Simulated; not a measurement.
# AgCl, LDA: a self-consistent calculation at fixed positions

Program: an electronic-structure code (development build), plane waves with its own PAW datasets. The cell matches entry 9008597 of the Crystallography Open Database, at 1.042 times its volume per atom.

## Input

Lengths are in Å, energies in eV and positions fractional. Keys for the starting density, mixing and convergence are left out.

```yaml
crystal:
  lattice:
    - [0.0, 2.77254562, 2.77254562]
    - [2.77254562, 0.0, 2.77254562]
    - [2.77254562, 2.77254562, 0.0]
  atoms:
    - { symbol: Ag, position: [0.0, 0.0, 0.0] }
    - { symbol: Cl, position: [0.5, 0.5, 0.5] }
kpoints:
  mp_grid: { grid: [6, 6, 6], shift: [0.0, 0.0, 0.0] }
magnetization:
  spin_polarized: false
scf:
  occupations: { method: fermi_dirac }
  lower_state_search: "off"
hamiltonian:
  pseudopotentials: { kind: paw }
  xc: lda
basis:
  ecutwfc: 420
```

## Result

- Free energy: -8502.8454 eV per cell, -4251.4227 eV per atom (its zero depends on the PAW datasets)
- Energy extrapolated to zero smearing: -8502.8446 eV per cell
- Valence electrons: 26
- k-points at the start of the run: 16
- Spin: not polarised

Electrons near each atom are the smooth valence density's integral over a sphere (radii in Å: Ag 1.40, Cl 1.28). The spheres may overlap, only waves up to 11 Å⁻¹ are summed, and the values aren't ionic charges.

| Atom | Electrons |
|---|---|
| Ag 1 | 17.86 |
| Cl 2 | 6.15 |

Long-wave Fourier components of the smooth valence density, as its integral over the cell times exp(-iG·r), in electrons:

| h k l | d, Å | Re | Im |
|---|---|---|---|
| 0 1 0 | 3.201 | 9.43 | 0.00 |
| 1 0 0 | 3.201 | 9.43 | 0.00 |
| 1 1 1 | 3.201 | 9.43 | 0.00 |
| 0 0 1 | 3.201 | 9.43 | 0.00 |
| 0 1 1 | 2.772 | 15.0 | 0.00 |
| 1 0 1 | 2.772 | 15.0 | 0.00 |
| 1 1 0 | 2.772 | 15.0 | 0.00 |
| 0 1 -1 | 1.960 | 9.49 | 0.00 |
| 1 0 -1 | 1.960 | 9.49 | 0.00 |
| 1 1 2 | 1.960 | 9.49 | 0.00 |
| 1 2 1 | 1.960 | 9.49 | 0.00 |
| 1 -1 0 | 1.960 | 9.49 | 0.00 |
| 2 1 1 | 1.960 | 9.49 | 0.00 |
| 0 1 2 | 1.672 | 5.76 | 0.00 |

This state isn't known to be the ground state.
